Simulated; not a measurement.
# PdCs2I6, r2SCAN: a self-consistent calculation at fixed positions

Program: an electronic-structure code (development build), plane waves with its own PAW datasets. The cell is a slab in vacuum. It was generated, and needn't be a real material.

## Input

Lengths are in Å, energies in eV and positions fractional. Keys for the starting density, mixing and convergence are left out.

```yaml
crystal:
  lattice:
    - [8.171217, 0.0, 0.0]
    - [4.053904, -7.199732, 0.0]
    - [0.0, 0.0, 15.874962]
  atoms:
    - { symbol: Pd, position: [0.285639, 0.307799, 0.361174] }
    - { symbol: Cs, position: [0.29246, 0.288912, 0.079813] }
    - { symbol: Cs, position: [0.980456, 0.973094, 0.266591] }
    - { symbol: I, position: [0.427179, 0.474283, 0.285663] }
    - { symbol: I, position: [0.279645, 0.769229, 0.052118] }
    - { symbol: I, position: [0.792248, 0.795123, 0.043125] }
    - { symbol: I, position: [0.984825, 0.469717, 0.268807] }
    - { symbol: I, position: [0.792148, 0.288986, 0.04539] }
    - { symbol: I, position: [0.44235, 0.995781, 0.264775] }
kpoints:
  mp_grid: { grid: [3, 3, 1], shift: [0.0, 0.0, 0.0] }
magnetization:
  spin_polarized: false
scf:
  occupations: { method: fermi_dirac, width: 0.0472 }
  lower_state_search: "off"
hamiltonian:
  pseudopotentials: { kind: paw }
  xc: r2scan
basis:
  ecutwfc: 500
```

## Result

- Free energy: -63530.1658 eV per cell, -7058.9073 eV per atom (its zero depends on the PAW datasets)
- Energy extrapolated to zero smearing: -63530.1287 eV per cell
- Valence electrons: 138
- k-points at the start of the run: 5
- Spin: not polarised

Electrons near each atom are the smooth valence density's integral over a sphere (radii in Å: Pd 1.40, Cs 1.40, I 1.40). The spheres may overlap, only waves up to 11 Å⁻¹ are summed, and the values aren't ionic charges.

| Atom | Electrons |
|---|---|
| Pd 1 | 17.19 |
| Cs 2 | 6.67 |
| Cs 3 | 6.67 |
| I 4 | 15.08 |
| I 5 | 14.96 |
| I 6 | 14.94 |
| I 7 | 15.05 |
| I 8 | 14.96 |
| I 9 | 15.06 |

Long-wave Fourier components of the smooth valence density, as its integral over the cell times exp(-iG·r), in electrons:

| h k l | d, Å | Re | Im |
|---|---|---|---|
| 0 0 1 | 15.875 | 36.0 | -89.9 |
| 0 0 2 | 7.938 | -11.9 | -0.97 |
| 0 1 0 | 7.200 | -13.1 | -10.8 |
| 1 0 0 | 7.120 | -6.19 | -18.1 |
| 1 1 0 | 7.093 | -14.5 | 9.15 |
| 0 1 1 | 6.557 | -6.33 | 30.7 |
| 0 1 -1 | 6.557 | 21.4 | 6.67 |
| 1 0 1 | 6.497 | -14.0 | 28.0 |
| 1 0 -1 | 6.497 | 29.2 | 12.0 |
| 1 1 1 | 6.476 | 24.5 | 10.4 |
| 1 1 -1 | 6.476 | 9.34 | -25.8 |
| 0 1 2 | 5.333 | 26.9 | 3.07 |
| 0 1 -2 | 5.333 | -10.3 | 24.9 |
| 1 0 2 | 5.300 | 27.7 | 12.5 |

This state isn't known to be the ground state.
